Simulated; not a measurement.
# NaF6P, PBE: a self-consistent calculation at fixed positions

Program: an electronic-structure code (development build), plane waves with its own PAW datasets. The cell is disordered. It was generated, and needn't be a real material.

## Input

Lengths are in Å, energies in eV and positions fractional. Keys for the starting density, mixing and convergence are left out.

```yaml
crystal:
  lattice:
    - [4.81703, 0.036288, 0.521085]
    - [-0.856126, 4.91388, 0.354361]
    - [-0.163378, 0.361203, 4.958669]
  atoms:
    - { symbol: Na, position: [0.637632, 0.589868, 0.684235] }
    - { symbol: F, position: [0.840178, 0.139324, 0.505855] }
    - { symbol: F, position: [0.656813, 0.275094, 0.194793] }
    - { symbol: F, position: [0.093494, 0.294853, 0.748817] }
    - { symbol: F, position: [0.186616, 0.969153, 0.53319] }
    - { symbol: F, position: [0.17629, 0.514624, 0.123808] }
    - { symbol: F, position: [0.475632, 0.948014, 0.044521] }
    - { symbol: P, position: [0.972935, 0.923996, 0.116499] }
kpoints:
  mp_grid: { grid: [4, 4, 4], shift: [0.0, 0.0, 0.0] }
magnetization:
  spin_polarized: false
scf:
  occupations: { method: fermi_dirac }
  lower_state_search: "off"
hamiltonian:
  pseudopotentials: { kind: paw }
  xc: pbe
basis:
  ecutwfc: 420
```

## Result

- Free energy: -7080.2061 eV per cell, -885.0258 eV per atom (its zero depends on the PAW datasets)
- Energy extrapolated to zero smearing: -7080.1036 eV per cell
- Valence electrons: 56
- k-points at the start of the run: 36
- Spin: not polarised

Electrons near each atom are the smooth valence density's integral over a sphere (radii in Å: Na 1.40, F 0.96, P 1.39). The spheres may overlap, only waves up to 11 Å⁻¹ are summed, and the values aren't ionic charges.

| Atom | Electrons |
|---|---|
| Na 1 | 8.07 |
| F 2 | 6.46 |
| F 3 | 6.47 |
| F 4 | 6.48 |
| F 5 | 6.50 |
| F 6 | 6.49 |
| F 7 | 6.51 |
| P 8 | 3.31 |

Long-wave Fourier components of the smooth valence density, as its integral over the cell times exp(-iG·r), in electrons:

| h k l | d, Å | Re | Im |
|---|---|---|---|
| 0 0 1 | 4.895 | -0.67 | 0.72 |
| 0 1 0 | 4.875 | 3.32 | -8.03 |
| 1 0 0 | 4.762 | 2.02 | 0.68 |
| 0 1 1 | 3.773 | -6.69 | -0.67 |
| 1 -1 0 | 3.736 | -3.51 | 4.81 |
| 1 0 1 | 3.599 | -6.76 | -1.63 |
| 1 0 -1 | 3.254 | -6.79 | -6.97 |
| 0 1 -1 | 3.205 | -2.96 | 5.73 |
| 1 1 0 | 3.151 | 4.55 | -8.21 |
| 1 -1 -1 | 3.037 | -6.88 | -10.4 |
| 1 -1 1 | 2.907 | -12.0 | 17.2 |
| 1 1 1 | 2.884 | 3.68 | 3.72 |
| 1 1 -1 | 2.465 | -25.0 | 12.0 |
| 0 0 2 | 2.448 | 0.68 | -17.8 |

This state isn't known to be the ground state.
